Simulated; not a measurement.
# In2F6, r2SCAN: a self-consistent calculation at fixed positions

Program: an electronic-structure code (development build), plane waves with its own PAW datasets. The cell is a known structure type with other elements put in, then strained and with its atoms displaced. It was generated, and needn't be a real material.

## Input

Lengths are in Å, energies in eV and positions fractional. Keys for the starting density, mixing and convergence are left out.

```yaml
crystal:
  lattice:
    - [2.547698, -4.553523, -0.001177]
    - [0.001315, 2.991032, -4.276736]
    - [2.787113, 4.55501, 0.000576]
  atoms:
    - { symbol: In, position: [0.250064, 0.774171, 0.71336] }
    - { symbol: In, position: [0.766177, 0.224031, 0.285794] }
    - { symbol: F, position: [0.438084, 0.021397, 0.987946] }
    - { symbol: F, position: [0.986645, 0.401573, 0.002387] }
    - { symbol: F, position: [0.573672, 0.570507, 0.988039] }
    - { symbol: F, position: [0.07294, 0.51336, 0.505746] }
    - { symbol: F, position: [0.50078, 0.074662, 0.49835] }
    - { symbol: F, position: [0.91817, 0.917974, 0.502594] }
kpoints:
  mp_grid: { grid: [4, 4, 4], shift: [0.0, 0.0, 0.5] }
magnetization:
  spin_polarized: false
scf:
  occupations: { method: fermi_dirac }
  lower_state_search: "off"
hamiltonian:
  pseudopotentials: { kind: paw }
  xc: r2scan
basis:
  ecutwfc: 500
```

## Result

- Free energy: -16082.0235 eV per cell, -2010.2529 eV per atom (its zero depends on the PAW datasets)
- Energy extrapolated to zero smearing: -16082.0235 eV per cell
- Valence electrons: 68
- k-points at the start of the run: 32
- Spin: not polarised

Electrons near each atom are the smooth valence density's integral over a sphere (radii in Å: In 1.40, F 0.96). The spheres may overlap, only waves up to 11 Å⁻¹ are summed, and the values aren't ionic charges.

| Atom | Electrons |
|---|---|
| In 1 | 13.11 |
| In 2 | 13.02 |
| F 3 | 6.86 |
| F 4 | 6.83 |
| F 5 | 6.82 |
| F 6 | 6.96 |
| F 7 | 7.00 |
| F 8 | 7.01 |

Long-wave Fourier components of the smooth valence density, as its integral over the cell times exp(-iG·r), in electrons:

| h k l | d, Å | Re | Im |
|---|---|---|---|
| 0 0 1 | 4.406 | -4.13 | 1.13 |
| 0 1 0 | 4.277 | 3.09 | -1.01 |
| 1 -1 -1 | 4.277 | 0.78 | 0.36 |
| 1 0 0 | 4.275 | 0.56 | 1.26 |
| 1 0 -1 | 3.733 | -26.8 | 2.10 |
| 0 1 1 | 3.731 | -26.7 | -2.70 |
| 1 -1 0 | 3.729 | -26.4 | 0.40 |
| 1 -1 -2 | 2.669 | 4.48 | -1.58 |
| 0 1 -1 | 2.668 | 5.13 | -2.02 |
| 1 0 1 | 2.666 | 4.89 | -0.66 |
| 1 1 0 | 2.610 | 1.32 | 0.14 |
| 1 -2 -1 | 2.609 | -0.03 | -2.22 |
| 2 -1 -1 | 2.609 | 2.31 | -1.29 |
| 1 0 -2 | 2.283 | 4.59 | 2.61 |

This state isn't known to be the ground state.
